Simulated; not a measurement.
# PbCu6O8, PBE +U: a self-consistent calculation at fixed positions

Program: an electronic-structure code (development build), plane waves with its own PAW datasets. The cell is strained, with displaced atoms. It was generated, and needn't be a real material.

## Input

Lengths are in Å, energies in eV and positions fractional. Keys for the starting density, mixing and convergence are left out.

```yaml
crystal:
  lattice:
    - [0.103501, 4.075975, 4.191382]
    - [4.254483, -0.015388, 4.310271]
    - [4.279013, 4.219394, -0.039918]
  atoms:
    - { symbol: Pb, position: [0.995322, 0.999153, 0.99885] }
    - { symbol: Cu, position: [0.458023, 0.018451, 0.004022] }
    - { symbol: Cu, position: [0.531907, 0.040836, 0.469309] }
    - { symbol: Cu, position: [0.06609, 0.499953, 0.465931] }
    - { symbol: Cu, position: [0.041011, 0.468724, 0.956196] }
    - { symbol: Cu, position: [0.470673, 0.522975, 0.981966] }
    - { symbol: Cu, position: [0.99917, 0.004035, 0.504867] }
    - { symbol: O, position: [0.254621, 0.231792, 0.278014] }
    - { symbol: O, position: [0.779415, 0.737784, 0.749558] }
    - { symbol: O, position: [0.77457, 0.204143, 0.252416] }
    - { symbol: O, position: [0.234042, 0.710594, 0.299675] }
    - { symbol: O, position: [0.292969, 0.687065, 0.790439] }
    - { symbol: O, position: [0.769841, 0.196261, 0.722688] }
    - { symbol: O, position: [0.251956, 0.252828, 0.73185] }
    - { symbol: O, position: [0.757585, 0.711199, 0.248977] }
kpoints:
  mp_grid: { grid: [4, 4, 4], shift: [0.5, 0.0, 0.0] }
magnetization:
  spin_polarized: true
scf:
  occupations: { method: fermi_dirac }
hamiltonian:
  pseudopotentials: { kind: paw }
  xc: pbe
  hubbard:
    projectors: all-electron-ortho-atomic
    sites: [{ species: Cu, l: d, u_eff: 6.51 }]
basis:
  ecutwfc: 420
```

## Result

- Free energy: -56168.9756 eV per cell, -3744.5984 eV per atom (its zero depends on the PAW datasets)
- Energy extrapolated to zero smearing: -56168.9204 eV per cell
- Valence electrons: 176
- k-points at the start of the run: 32
- Spin: collinear
- Total spin moment of the cell: about -1.0 μB

Electrons near each atom are the smooth valence density's integral over a sphere (radii in Å: Pb 1.40, Cu 1.40, O 0.95). The spheres may overlap, only waves up to 11 Å⁻¹ are summed, and the values aren't ionic charges. The spin moments are the program's own, from other spheres that don't overlap.

| Atom | Electrons | Spin moment, μB |
|---|---|---|
| Pb 1 | 12.54 | 0.00 |
| Cu 2 | 18.79 | -0.04 |
| Cu 3 | 19.32 | 0.55 |
| Cu 4 | 19.92 | -0.48 |
| Cu 5 | 19.10 | -0.54 |
| Cu 6 | 19.85 | -0.46 |
| Cu 7 | 19.43 | 0.56 |
| O 8 | 5.68 | 0.03 |
| O 9 | 5.60 | -0.08 |
| O 10 | 5.83 | 0.08 |
| O 11 | 5.80 | -0.11 |
| O 12 | 5.91 | -0.11 |
| O 13 | 5.71 | 0.09 |
| O 14 | 5.77 | -0.10 |
| O 15 | 5.49 | -0.16 |

Long-wave Fourier components of the smooth valence density, as the integral over the cell of the density times exp(-iG·r), in electrons:

| h k l | d, Å | Re | Im |
|---|---|---|---|
| 0 0 1 | 4.945 | 7.75 | -0.12 |
| 0 1 0 | 4.904 | 9.11 | -7.58 |
| 1 1 1 | 4.882 | 8.52 | -9.93 |
| 1 0 0 | 4.723 | 11.1 | -14.6 |
| 1 1 0 | 4.268 | -20.0 | 16.5 |
| 0 1 1 | 4.213 | -21.9 | -1.90 |
| 1 0 1 | 4.152 | -21.8 | -4.81 |
| 0 1 -1 | 3.034 | -20.2 | 8.76 |
| 1 2 1 | 3.028 | -24.8 | 1.76 |
| 1 1 2 | 3.004 | -19.6 | -4.19 |
| 1 0 -1 | 2.969 | -21.8 | -8.16 |
| 2 1 1 | 2.921 | -22.8 | -5.75 |
| 1 -1 0 | 2.912 | -17.0 | 15.3 |
| 1 2 0 | 2.598 | 8.77 | 5.97 |

This state isn't known to be the ground state.
